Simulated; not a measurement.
# Ce4Pd4Pb2, a composed functional: a self-consistent calculation at fixed positions

Program: an electronic-structure code (development build), plane waves with its own PAW datasets. The cell is strained, with displaced atoms. It was generated, and needn't be a real material.

## Input

Lengths are in Å, energies in eV and positions fractional. Keys for the starting density, mixing and convergence are left out.

```yaml
crystal:
  lattice:
    - [8.068232, 0.084965, 0.161353]
    - [0.084965, 7.875299, -0.003065]
    - [0.078863, -0.001498, 3.942316]
  atoms:
    - { symbol: Ce, position: [0.174885, 0.684741, 0.498349] }
    - { symbol: Ce, position: [0.316737, 0.169506, 0.534945] }
    - { symbol: Ce, position: [0.818791, 0.329261, 0.495731] }
    - { symbol: Ce, position: [0.678169, 0.807293, 0.491493] }
    - { symbol: Pd, position: [0.380791, 0.880163, 0.011596] }
    - { symbol: Pd, position: [0.123717, 0.381795, 0.983321] }
    - { symbol: Pd, position: [0.629423, 0.151847, 0.986839] }
    - { symbol: Pd, position: [0.878825, 0.616554, 0.986127] }
    - { symbol: Pb, position: [0.006088, 0.996338, 0.985822] }
    - { symbol: Pb, position: [0.498856, 0.498104, 0.984686] }
kpoints:
  mp_grid: { grid: [3, 3, 5], shift: [0.5, 0.5, 0.0] }
magnetization:
  spin_polarized: false
scf:
  occupations: { method: fermi_dirac, width: 0.0323 }
  lower_state_search: "off"
hamiltonian:
  pseudopotentials: { kind: paw }
  xc:
    exchange: { pbe: { weight: 1.0, kappa: 1.172, mu: 0.2031 } }
    correlation: lda
basis:
  ecutwfc: 420
```

## Result

- Free energy: -78560.2159 eV per cell, -7856.0216 eV per atom (its zero depends on the PAW datasets)
- Energy extrapolated to zero smearing: -78560.1666 eV per cell
- Valence electrons: 148
- k-points at the start of the run: 23
- Spin: not polarised

Electrons near each atom are the smooth valence density's integral over a sphere (radii in Å: Ce 1.40, Pd 1.40, Pb 1.40). The spheres may overlap, only waves up to 11 Å⁻¹ are summed, and the values aren't ionic charges.

| Atom | Electrons |
|---|---|
| Ce 1 | 9.36 |
| Ce 2 | 9.37 |
| Ce 3 | 9.39 |
| Ce 4 | 9.35 |
| Pd 5 | 17.35 |
| Pd 6 | 17.37 |
| Pd 7 | 17.35 |
| Pd 8 | 17.41 |
| Pb 9 | 12.13 |
| Pb 10 | 12.14 |

Long-wave Fourier components of the smooth valence density, as its integral over the cell times exp(-iG·r), in electrons:

| h k l | d, Å | Re | Im |
|---|---|---|---|
| 1 0 0 | 8.062 | 0.60 | 0.04 |
| 0 1 0 | 7.874 | -3.31 | -1.20 |
| 1 1 0 | 5.694 | -13.4 | -2.00 |
| 1 -1 0 | 5.574 | -16.8 | -4.67 |
| 2 0 0 | 4.031 | 3.33 | -1.26 |
| 0 0 1 | 3.940 | 48.2 | 5.46 |
| 0 2 0 | 3.937 | 1.39 | 0.93 |
| 2 1 0 | 3.620 | -21.3 | 3.28 |
| 1 0 1 | 3.597 | 0.29 | 1.16 |
| 1 2 0 | 3.568 | 24.1 | -5.03 |
| 2 -1 0 | 3.558 | 20.6 | -0.52 |
| 0 1 -1 | 3.526 | -4.94 | -1.03 |
| 0 1 1 | 3.522 | 1.14 | -3.82 |
| 1 -2 0 | 3.508 | -15.7 | -3.86 |

This state isn't known to be the ground state.
